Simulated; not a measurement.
# SrPdSi3, PBE: a self-consistent calculation at fixed positions

Program: an electronic-structure code (development build), plane waves with its own PAW datasets. The cell is a known structure type with other elements put in, at an estimated volume. It was generated, and needn't be a real material.

## Input

Lengths are in Å, energies in eV and positions fractional. Keys for the starting density, mixing and convergence are left out.

```yaml
crystal:
  lattice:
    - [0.0, 4.344805, 0.0]
    - [4.344805, 0.0, 0.0]
    - [2.172403, 2.172403, -5.093127]
  atoms:
    - { symbol: Sr, position: [0.0, 0.0, 0.0] }
    - { symbol: Pd, position: [0.642, 0.642, 0.716] }
    - { symbol: Si, position: [0.745, 0.245, 0.51] }
    - { symbol: Si, position: [0.245, 0.745, 0.51] }
    - { symbol: Si, position: [0.409, 0.409, 0.182] }
kpoints:
  mp_grid: { grid: [5, 5, 4], shift: [0.0, 0.0, 0.0] }
magnetization:
  spin_polarized: false
scf:
  occupations: { method: gaussian, width: 0.0382 }
  lower_state_search: "off"
hamiltonian:
  pseudopotentials: { kind: paw }
  xc: pbe
basis:
  ecutwfc: 420
```

## Result

- Free energy: -12426.8732 eV per cell, -2485.3746 eV per atom (its zero depends on the PAW datasets)
- Energy extrapolated to zero smearing: -12426.8720 eV per cell
- Valence electrons: 40
- k-points at the start of the run: 33
- Spin: not polarised

Electrons near each atom are the smooth valence density's integral over a sphere (radii in Å: Sr 1.40, Pd 1.40, Si 1.40). The spheres may overlap, only waves up to 11 Å⁻¹ are summed, and the values aren't ionic charges.

| Atom | Electrons |
|---|---|
| Sr 1 | 8.10 |
| Pd 2 | 17.70 |
| Si 3 | 3.32 |
| Si 4 | 3.32 |
| Si 5 | 3.30 |

Long-wave Fourier components of the smooth valence density, as its integral over the cell times exp(-iG·r), in electrons:

| h k l | d, Å | Re | Im |
|---|---|---|---|
| 0 0 1 | 5.093 | 0.01 | 12.9 |
| 0 1 0 | 3.996 | -4.26 | 9.81 |
| 0 1 1 | 3.996 | -4.25 | -9.81 |
| 1 0 0 | 3.996 | -4.26 | 9.81 |
| 1 0 1 | 3.996 | -4.25 | -9.81 |
| 1 1 1 | 3.072 | 15.4 | 0.00 |
| 1 -1 0 | 3.072 | 15.4 | 0.00 |
| 0 1 -1 | 2.675 | 13.5 | 3.98 |
| 1 0 -1 | 2.675 | 13.5 | 3.98 |
| 0 1 2 | 2.675 | 13.5 | -3.99 |
| 1 0 2 | 2.675 | 13.5 | -3.99 |
| 1 1 0 | 2.631 | 3.22 | -9.41 |
| 1 1 2 | 2.631 | 3.21 | 9.42 |
| 1 -1 1 | 2.631 | 3.21 | 9.42 |

This state isn't known to be the ground state.
